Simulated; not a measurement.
# Na2N2O5, r2SCAN: a self-consistent calculation at fixed positions

Program: an electronic-structure code (development build), plane waves with its own PAW datasets. The cell is a crystal's, with a point defect. It was generated, and needn't be a real material.

## Input

Lengths are in Å, energies in eV and positions fractional. Keys for the starting density, mixing and convergence are left out.

```yaml
crystal:
  lattice:
    - [5.0368, -0.070559, -0.101064]
    - [-2.579506, 4.402291, 0.072527]
    - [-2.651438, 1.519264, 5.790672]
  atoms:
    - { symbol: Na, position: [0.993973, 0.994945, 0.003654] }
    - { symbol: Na, position: [0.502057, 0.497367, 0.500546] }
    - { symbol: "N", position: [0.247926, 0.747533, 0.750541] }
    - { symbol: "N", position: [0.746281, 0.252772, 0.248929] }
    - { symbol: O, position: [0.497235, 0.745107, 0.751987] }
    - { symbol: O, position: [0.24996, 0.001988, 0.751057] }
    - { symbol: O, position: [0.497981, 0.244513, 0.248157] }
    - { symbol: O, position: [0.748136, 0.998852, 0.251505] }
    - { symbol: O, position: [0.003271, 0.502829, 0.25016] }
kpoints:
  mp_grid: { grid: [4, 4, 3], shift: [0.5, 0.5, 0.0] }
magnetization:
  spin_polarized: false
scf:
  occupations: { method: fermi_dirac }
  lower_state_search: "off"
hamiltonian:
  pseudopotentials: { kind: paw }
  xc: r2scan
total_charge: -2
basis:
  ecutwfc: 500
```

## Result

- Free energy: -6575.0884 eV per cell, -730.5654 eV per atom (its zero depends on the PAW datasets)
- Energy extrapolated to zero smearing: -6574.9841 eV per cell
- Valence electrons: 60
- k-points at the start of the run: 24
- Spin: not polarised

Electrons near each atom are the smooth valence density's integral over a sphere (radii in Å: Na 1.40, N 1.02, O 0.95). The spheres may overlap, only waves up to 11 Å⁻¹ are summed, and the values aren't ionic charges.

| Atom | Electrons |
|---|---|
| Na 1 | 8.40 |
| Na 2 | 8.38 |
| N 3 | 6.01 |
| N 4 | 6.85 |
| O 5 | 6.06 |
| O 6 | 5.99 |
| O 7 | 6.15 |
| O 8 | 6.02 |
| O 9 | 6.09 |

Long-wave Fourier components of the smooth valence density, as its integral over the cell times exp(-iG·r), in electrons:

| h k l | d, Å | Re | Im |
|---|---|---|---|
| 0 0 1 | 5.729 | 0.15 | -5.61 |
| 1 -1 -1 | 4.316 | 0.06 | -4.99 |
| 0 1 0 | 4.222 | 5.06 | 0.50 |
| 1 0 0 | 4.151 | -5.18 | -0.21 |
| 0 1 1 | 3.907 | -2.86 | 4.81 |
| 1 0 -1 | 3.898 | -3.10 | 5.10 |
| 1 -1 0 | 3.865 | 2.12 | -0.29 |
| 1 -1 -2 | 3.141 | 24.7 | 0.29 |
| 0 1 -1 | 3.049 | 28.4 | -3.62 |
| 1 0 1 | 2.999 | 28.1 | -4.25 |
| 0 0 2 | 2.865 | -14.5 | -0.21 |
| 1 0 -2 | 2.726 | 4.07 | 0.93 |
| 0 1 2 | 2.713 | -4.22 | -0.22 |
| 1 -1 1 | 2.662 | -0.13 | 4.19 |

This state isn't known to be the ground state.
